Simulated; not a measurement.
# Ca4B4, r2SCAN: a self-consistent calculation at fixed positions

Program: an electronic-structure code (development build), plane waves with its own PAW datasets. The cell is a known structure type with other elements put in, at an estimated volume, with no exact symmetry. It was generated, and needn't be a real material.

## Input

Lengths are in Å, energies in eV and positions fractional. Keys for the starting density, mixing and convergence are left out.

```yaml
crystal:
  lattice:
    - [4.0050952, -0.03863929, -0.02893358]
    - [2.06019088, -6.04074548, -0.04044449]
    - [0.04316539, -0.0259777, -6.01475468]
  atoms:
    - { symbol: Ca, position: [0.44924, 0.104606, 0.7562] }
    - { symbol: Ca, position: [0.55457, 0.887981, 0.254495] }
    - { symbol: B, position: [0.09818, 0.812697, 0.937281] }
    - { symbol: B, position: [0.904826, 0.19609, 0.444625] }
    - { symbol: B, position: [0.902567, 0.190362, 0.05797] }
    - { symbol: B, position: [0.09311, 0.801926, 0.558212] }
    - { symbol: Ca, position: [0.729237, 0.548475, 0.747009] }
    - { symbol: Ca, position: [0.28861, 0.453518, 0.244733] }
kpoints:
  mp_grid: { grid: [5, 3, 3], shift: [0.5, 0.0, 0.0] }
magnetization:
  spin_polarized: false
scf:
  occupations: { method: fermi_dirac }
  lower_state_search: "off"
hamiltonian:
  pseudopotentials: { kind: paw }
  xc: r2scan
basis:
  ecutwfc: 500
```

## Result

- Free energy: -7908.9124 eV per cell, -988.6140 eV per atom (its zero depends on the PAW datasets)
- Energy extrapolated to zero smearing: -7908.7887 eV per cell
- Valence electrons: 52
- k-points at the start of the run: 23
- Spin: not polarised

Electrons near each atom are the smooth valence density's integral over a sphere (radii in Å: Ca 1.40, B 1.15). The spheres may overlap, only waves up to 11 Å⁻¹ are summed, and the values aren't ionic charges.

| Atom | Electrons |
|---|---|
| Ca 1 | 8.55 |
| Ca 2 | 8.54 |
| B 3 | 2.39 |
| B 4 | 2.36 |
| B 5 | 2.39 |
| B 6 | 2.39 |
| Ca 7 | 8.53 |
| Ca 8 | 8.53 |

Long-wave Fourier components of the smooth valence density, as its integral over the cell times exp(-iG·r), in electrons:

| h k l | d, Å | Re | Im |
|---|---|---|---|
| 0 1 0 | 6.020 | 0.65 | 0.40 |
| 0 0 1 | 6.014 | 0.16 | 0.12 |
| 0 1 1 | 4.273 | 2.09 | -0.18 |
| 0 1 -1 | 4.237 | -1.76 | -0.72 |
| 1 1 0 | 3.822 | -7.80 | -0.04 |
| 1 0 0 | 3.778 | -8.82 | 0.31 |
| 1 1 1 | 3.249 | 6.74 | -0.36 |
| 1 0 1 | 3.215 | -6.88 | 0.23 |
| 1 1 -1 | 3.202 | -6.56 | 1.09 |
| 1 0 -1 | 3.184 | 6.53 | -1.10 |
| 0 2 0 | 3.010 | 7.25 | 0.02 |
| 0 0 2 | 3.007 | -18.2 | 0.19 |
| 1 2 0 | 2.862 | -2.77 | -0.49 |
| 1 -1 0 | 2.808 | -2.13 | -0.08 |

This state isn't known to be the ground state.
